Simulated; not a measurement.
# Ga2Na2Sb4K4, LDA: a self-consistent calculation at fixed positions

Program: an electronic-structure code (development build), plane waves with its own PAW datasets. The cell is a known structure type with other elements put in, then strained and with its atoms displaced. It was generated, and needn't be a real material.

## Input

Lengths are in Å, energies in eV and positions fractional. Keys for the starting density, mixing and convergence are left out.

```yaml
crystal:
  lattice:
    - [-0.027622, 0.018587, 6.639213]
    - [6.883901, -0.011307, -0.028537]
    - [3.443374, 7.578144, -3.312837]
  atoms:
    - { symbol: Ga, position: [0.749943, 0.510756, 0.987465] }
    - { symbol: Ga, position: [0.251932, 0.507435, 0.001151] }
    - { symbol: Na, position: [0.266481, 0.998609, 0.003634] }
    - { symbol: Na, position: [0.756569, 0.994966, 0.002286] }
    - { symbol: Sb, position: [0.590408, 0.604429, 0.187468] }
    - { symbol: Sb, position: [0.404479, 0.39443, 0.817786] }
    - { symbol: Sb, position: [0.908056, 0.799426, 0.818153] }
    - { symbol: Sb, position: [0.090459, 0.19546, 0.184217] }
    - { symbol: K, position: [0.82592, 0.418468, 0.647349] }
    - { symbol: K, position: [0.185991, 0.576692, 0.354838] }
    - { symbol: K, position: [0.685709, 0.070262, 0.349527] }
    - { symbol: K, position: [0.340894, 0.931426, 0.657585] }
kpoints:
  mp_grid: { grid: [3, 3, 3], shift: [0.0, 0.5, 0.5] }
magnetization:
  spin_polarized: false
scf:
  occupations: { method: methfessel_paxton, width: 0.2879 }
  lower_state_search: "off"
hamiltonian:
  pseudopotentials: { kind: paw }
  xc: lda
basis:
  ecutwfc: 420
```

## Result

- Free energy: -41680.4297 eV per cell, -3473.3691 eV per atom (its zero depends on the PAW datasets)
- Energy extrapolated to zero smearing: -41680.4342 eV per cell
- Valence electrons: 140
- k-points at the start of the run: 14
- Spin: not polarised

Electrons near each atom are the smooth valence density's integral over a sphere (radii in Å: Ga 1.40, Na 1.40, Sb 1.40, K 1.40). The spheres may overlap, only waves up to 11 Å⁻¹ are summed, and the values aren't ionic charges.

| Atom | Electrons |
|---|---|
| Ga 1 | 12.24 |
| Ga 2 | 12.26 |
| Na 3 | 8.42 |
| Na 4 | 8.42 |
| Sb 5 | 13.35 |
| Sb 6 | 13.35 |
| Sb 7 | 13.37 |
| Sb 8 | 13.30 |
| K 9 | 7.86 |
| K 10 | 7.85 |
| K 11 | 7.86 |
| K 12 | 7.85 |

Long-wave Fourier components of the smooth valence density, as the integral over the cell of the density times exp(-iG·r), in electrons:

| h k l | d, Å | Re | Im |
|---|---|---|---|
| 0 0 1 | 7.593 | 44.5 | 0.52 |
| 0 1 0 | 6.277 | -19.0 | 1.45 |
| 0 1 1 | 6.262 | -19.2 | 0.73 |
| 1 0 0 | 6.096 | -1.11 | 0.13 |
| 1 0 -1 | 6.071 | 0.44 | -0.24 |
| 1 -1 -1 | 4.799 | 0.74 | 0.28 |
| 1 1 0 | 4.759 | 1.19 | 0.11 |
| 0 1 -1 | 4.084 | -3.18 | 2.66 |
| 0 1 2 | 4.072 | -6.19 | -1.26 |
| 1 -1 0 | 4.068 | 19.6 | 1.47 |
| 1 -1 -2 | 4.045 | -19.3 | -1.53 |
| 1 0 1 | 4.036 | -0.91 | -0.74 |
| 1 1 1 | 4.036 | -18.1 | -1.79 |
| 1 1 -1 | 4.029 | 17.6 | 2.21 |

This state isn't known to be the ground state.
